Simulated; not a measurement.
# Br4O4Sc4, r2SCAN: a self-consistent calculation at fixed positions

Program: an electronic-structure code (development build), plane waves with its own PAW datasets. The cell is strained, with displaced atoms. It was generated, and needn't be a real material.

## Input

Lengths are in Å, energies in eV and positions fractional. Keys for the starting density, mixing and convergence are left out.

```yaml
crystal:
  lattice:
    - [7.022232, 0.105013, 0.16395]
    - [0.058478, 4.122048, -0.01507]
    - [3.711984, 0.01935, 8.993921]
  atoms:
    - { symbol: Br, position: [0.04481, 0.258712, 0.167121] }
    - { symbol: Br, position: [0.536865, 0.24091, 0.164527] }
    - { symbol: Br, position: [0.458667, 0.736152, 0.830363] }
    - { symbol: Br, position: [0.951538, 0.751408, 0.832177] }
    - { symbol: O, position: [0.136717, 0.757948, 0.471022] }
    - { symbol: O, position: [0.649397, 0.744994, 0.461566] }
    - { symbol: O, position: [0.357953, 0.250671, 0.530799] }
    - { symbol: O, position: [0.861257, 0.251474, 0.52837] }
    - { symbol: Sc, position: [0.18133, 0.249812, 0.391214] }
    - { symbol: Sc, position: [0.685524, 0.26554, 0.389327] }
    - { symbol: Sc, position: [0.32113, 0.755761, 0.60434] }
    - { symbol: Sc, position: [0.828655, 0.748665, 0.599585] }
kpoints:
  mp_grid: { grid: [3, 5, 2], shift: [0.5, 0.5, 0.5] }
magnetization:
  spin_polarized: false
scf:
  occupations: { method: gaussian, width: 0.0321 }
  lower_state_search: "off"
hamiltonian:
  pseudopotentials: { kind: paw }
  xc: r2scan
basis:
  ecutwfc: 500
```

## Result

- Free energy: -22033.9918 eV per cell, -1836.1660 eV per atom (its zero depends on the PAW datasets)
- Energy extrapolated to zero smearing: -22033.9918 eV per cell
- Valence electrons: 96
- k-points at the start of the run: 15
- Spin: not polarised

Electrons near each atom are the smooth valence density's integral over a sphere (radii in Å: Br 1.40, O 0.95, Sc 1.40). The spheres may overlap, only waves up to 11 Å⁻¹ are summed, and the values aren't ionic charges.

| Atom | Electrons |
|---|---|
| Br 1 | 6.15 |
| Br 2 | 6.14 |
| Br 3 | 6.13 |
| Br 4 | 6.13 |
| O 5 | 5.77 |
| O 6 | 5.75 |
| O 7 | 5.74 |
| O 8 | 5.76 |
| Sc 9 | 9.70 |
| Sc 10 | 9.69 |
| Sc 11 | 9.64 |
| Sc 12 | 9.77 |

Long-wave Fourier components of the smooth valence density, as the integral over the cell of the density times exp(-iG·r), in electrons:

| h k l | d, Å | Re | Im |
|---|---|---|---|
| 0 0 1 | 8.905 | -41.8 | -0.92 |
| 1 0 1 | 6.631 | -0.80 | -0.11 |
| 1 0 0 | 6.426 | 0.91 | 0.09 |
| 1 0 2 | 4.638 | -0.46 | 0.18 |
| 0 0 2 | 4.452 | 17.8 | 0.74 |
| 1 0 -1 | 4.432 | -1.46 | -0.21 |
| 0 1 0 | 4.121 | -0.85 | 0.01 |
| 0 1 -1 | 3.752 | 28.2 | -0.78 |
| 0 1 1 | 3.728 | -27.5 | -0.24 |
| 1 1 1 | 3.539 | -0.84 | 1.59 |
| 1 1 0 | 3.517 | -0.16 | -0.71 |
| 2 0 1 | 3.507 | 0.47 | -0.02 |
| 1 -1 1 | 3.462 | -0.49 | 1.37 |
| 1 -1 0 | 3.422 | 0.79 | -1.41 |

This state isn't known to be the ground state.
